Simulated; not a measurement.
# As2Na6, r2SCAN: a self-consistent calculation at fixed positions

Program: an electronic-structure code (development build), plane waves with its own PAW datasets. The cell is a known structure type with other elements put in, at an estimated volume. It was generated, and needn't be a real material.

## Input

Lengths are in Å, energies in eV and positions fractional. Keys for the starting density, mixing and convergence are left out.

```yaml
crystal:
  lattice:
    - [4.954493, 0.0, 0.0]
    - [-2.477246, 4.290717, 0.0]
    - [0.0, 0.0, 8.759049]
  atoms:
    - { symbol: As, position: [0.3333, 0.6667, 0.25] }
    - { symbol: As, position: [0.6666, 0.3333, 0.75] }
    - { symbol: Na, position: [0.0, 0.0, 0.25] }
    - { symbol: Na, position: [0.0, 0.0, 0.75] }
    - { symbol: Na, position: [0.3333, 0.6667, 0.583] }
    - { symbol: Na, position: [0.6666, 0.3333, 0.083] }
    - { symbol: Na, position: [0.3333, 0.6667, 0.917] }
    - { symbol: Na, position: [0.6667, 0.3334, 0.417] }
kpoints:
  mp_grid: { grid: [4, 4, 2], shift: [0.0, 0.0, 0.5] }
magnetization:
  spin_polarized: false
scf:
  occupations: { method: fermi_dirac }
  lower_state_search: "off"
hamiltonian:
  pseudopotentials: { kind: paw }
  xc: r2scan
basis:
  ecutwfc: 500
```

## Result

- Free energy: -18665.1791 eV per cell, -2333.1474 eV per atom (its zero depends on the PAW datasets)
- Energy extrapolated to zero smearing: -18665.1790 eV per cell
- Valence electrons: 84
- k-points at the start of the run: 16
- Spin: not polarised

Electrons near each atom are the smooth valence density's integral over a sphere (radii in Å: As 1.40, Na 1.40). The spheres may overlap, only waves up to 11 Å⁻¹ are summed, and the values aren't ionic charges.

| Atom | Electrons |
|---|---|
| As 1 | 14.07 |
| As 2 | 14.07 |
| Na 3 | 8.35 |
| Na 4 | 8.35 |
| Na 5 | 8.29 |
| Na 6 | 8.29 |
| Na 7 | 8.29 |
| Na 8 | 8.29 |

Long-wave Fourier components of the smooth valence density, as its integral over the cell times exp(-iG·r), in electrons:

| h k l | d, Å | Re | Im |
|---|---|---|---|
| 0 0 2 | 4.380 | -25.0 | 0.00 |
| 1 0 0 | 4.291 | -12.5 | -0.01 |
| 0 1 0 | 4.291 | -12.5 | 0.00 |
| 1 -1 0 | 4.291 | -12.5 | -0.01 |
| 1 0 1 | 3.853 | -7.88 | -0.01 |
| 1 0 -1 | 3.853 | 7.87 | 0.00 |
| 0 1 1 | 3.853 | 7.88 | 0.00 |
| 0 1 -1 | 3.853 | -7.88 | 0.00 |
| 1 -1 1 | 3.853 | 7.88 | 0.00 |
| 1 -1 -1 | 3.853 | -7.88 | 0.00 |
| 1 0 2 | 3.065 | -10.0 | 0.01 |
| 1 0 -2 | 3.065 | -10.0 | 0.00 |
| 0 1 2 | 3.065 | -10.0 | 0.00 |
| 0 1 -2 | 3.065 | -10.0 | 0.00 |

This state isn't known to be the ground state.
